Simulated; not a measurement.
# Co8Mn2Yb4, PBE: a self-consistent calculation at fixed positions

Program: an electronic-structure code (development build), plane waves with its own PAW datasets. The cell is a known structure type with other elements put in, at an estimated volume. It was generated, and needn't be a real material.

## Input

Lengths are in Å, energies in eV and positions fractional. Keys for the starting density, mixing and convergence are left out.

```yaml
crystal:
  lattice:
    - [0.0, 4.952565, 4.952565]
    - [4.952565, 0.0, 4.952565]
    - [4.952565, 4.952565, 0.0]
  atoms:
    - { symbol: Co, position: [0.375, 0.375, 0.375] }
    - { symbol: Co, position: [0.375, 0.875, 0.875] }
    - { symbol: Co, position: [0.375, 0.375, 0.875] }
    - { symbol: Co, position: [0.875, 0.375, 0.875] }
    - { symbol: Co, position: [0.875, 0.375, 0.375] }
    - { symbol: Co, position: [0.875, 0.875, 0.875] }
    - { symbol: Co, position: [0.375, 0.875, 0.375] }
    - { symbol: Co, position: [0.875, 0.875, 0.375] }
    - { symbol: Mn, position: [0.0, 0.0, 0.0] }
    - { symbol: Mn, position: [0.25, 0.25, 0.25] }
    - { symbol: Yb, position: [0.625, 0.625, 0.625] }
    - { symbol: Yb, position: [0.125, 0.625, 0.625] }
    - { symbol: Yb, position: [0.625, 0.625, 0.125] }
    - { symbol: Yb, position: [0.625, 0.125, 0.625] }
kpoints:
  mp_grid: { grid: [3, 3, 3], shift: [0.0, 0.0, 0.0] }
magnetization:
  spin_polarized: false
scf:
  occupations: { method: cold, width: 0.0342 }
  lower_state_search: "off"
hamiltonian:
  pseudopotentials: { kind: paw }
  xc: pbe
basis:
  ecutwfc: 420
```

## Result

- Free energy: -103966.0500 eV per cell, -7426.1464 eV per atom (its zero depends on the PAW datasets)
- Energy extrapolated to zero smearing: -103966.0498 eV per cell
- Valence electrons: 262
- k-points at the start of the run: 4
- Spin: not polarised

Electrons near each atom are the smooth valence density's integral over a sphere (radii in Å: Co 1.39, Mn 1.40, Yb 1.40). The spheres may overlap, only waves up to 11 Å⁻¹ are summed, and the values aren't ionic charges.

| Atom | Electrons |
|---|---|
| Co 1 | 16.81 |
| Co 2 | 16.81 |
| Co 3 | 16.81 |
| Co 4 | 16.81 |
| Co 5 | 16.81 |
| Co 6 | 16.81 |
| Co 7 | 16.81 |
| Co 8 | 16.81 |
| Mn 9 | 15.03 |
| Mn 10 | 15.03 |
| Yb 11 | 22.59 |
| Yb 12 | 22.59 |
| Yb 13 | 22.59 |
| Yb 14 | 22.59 |

Long-wave Fourier components of the smooth valence density, as its integral over the cell times exp(-iG·r), in electrons:

| h k l | d, Å | Re | Im |
|---|---|---|---|
| 0 0 1 | 5.719 | -16.6 | 16.6 |
| 0 1 0 | 5.719 | -16.6 | 16.6 |
| 1 0 0 | 5.719 | -16.6 | 16.6 |
| 1 1 1 | 5.719 | -16.6 | -16.6 |
| 0 1 -1 | 3.502 | 22.5 | 0.00 |
| 1 0 -1 | 3.502 | 22.5 | 0.00 |
| 1 1 2 | 3.502 | 22.5 | 0.00 |
| 1 2 1 | 3.502 | 22.5 | 0.00 |
| 1 -1 0 | 3.502 | 22.5 | 0.00 |
| 2 1 1 | 3.502 | 22.5 | 0.00 |
| 1 1 -1 | 2.986 | 33.4 | -33.4 |
| 1 2 0 | 2.986 | 33.4 | 33.4 |
| 2 1 0 | 2.986 | 33.4 | 33.4 |
| 2 2 1 | 2.986 | 33.4 | -33.4 |

This state isn't known to be the ground state.
